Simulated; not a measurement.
# Se2Na4, LDA: a self-consistent calculation at fixed positions

Program: an electronic-structure code (development build), plane waves with its own PAW datasets. The cell is strained, with displaced atoms. It was generated, and needn't be a real material.

## Input

Lengths are in Å, energies in eV and positions fractional. Keys for the starting density, mixing and convergence are left out.

```yaml
crystal:
  lattice:
    - [-3.548876, 0.035609, 3.432429]
    - [3.476247, 0.003863, 3.3598]
    - [-0.031746, 6.920106, 0.039472]
  atoms:
    - { symbol: Se, position: [0.96454, 0.933138, 0.96206] }
    - { symbol: Se, position: [0.530191, 0.479296, 0.45814] }
    - { symbol: Na, position: [0.911781, 0.470687, 0.190793] }
    - { symbol: Na, position: [0.474186, 0.914404, 0.727187] }
    - { symbol: Na, position: [0.060604, 0.569839, 0.793431] }
    - { symbol: Na, position: [0.502733, 0.974705, 0.268327] }
kpoints:
  mp_grid: { grid: [4, 4, 3], shift: [0.5, 0.0, 0.0] }
magnetization:
  spin_polarized: false
scf:
  occupations: { method: fermi_dirac, width: 0.0693 }
  lower_state_search: "off"
hamiltonian:
  pseudopotentials: { kind: paw }
  xc: lda
basis:
  ecutwfc: 420
```

## Result

- Free energy: -16637.3700 eV per cell, -2772.8950 eV per atom (its zero depends on the PAW datasets)
- Energy extrapolated to zero smearing: -16637.3700 eV per cell
- Valence electrons: 68
- k-points at the start of the run: 24
- Spin: not polarised

Electrons near each atom are the smooth valence density's integral over a sphere (radii in Å: Se 1.40, Na 1.40). The spheres may overlap, only waves up to 11 Å⁻¹ are summed, and the values aren't ionic charges.

| Atom | Electrons |
|---|---|
| Se 1 | 15.12 |
| Se 2 | 15.01 |
| Na 3 | 8.38 |
| Na 4 | 8.28 |
| Na 5 | 8.62 |
| Na 6 | 8.31 |

Long-wave Fourier components of the smooth valence density, as its integral over the cell times exp(-iG·r), in electrons:

| h k l | d, Å | Re | Im |
|---|---|---|---|
| 0 0 1 | 6.920 | 3.12 | -0.16 |
| 1 0 0 | 4.934 | -1.68 | 5.83 |
| 0 1 0 | 4.832 | -1.40 | 10.9 |
| 1 0 1 | 4.045 | 38.0 | 8.41 |
| 1 0 -1 | 3.990 | 22.9 | -5.89 |
| 0 1 1 | 3.965 | 9.11 | 11.9 |
| 0 1 -1 | 3.958 | 26.0 | 0.92 |
| 1 -1 0 | 3.512 | -3.79 | -5.31 |
| 0 0 2 | 3.460 | -3.72 | 10.0 |
| 1 1 0 | 3.395 | -0.86 | 1.31 |
| 1 -1 1 | 3.143 | -5.60 | -0.68 |
| 1 -1 -1 | 3.120 | 1.53 | 0.08 |
| 1 1 1 | 3.062 | -10.9 | 8.49 |
| 1 1 -1 | 3.035 | 3.73 | 6.52 |

This state isn't known to be the ground state.
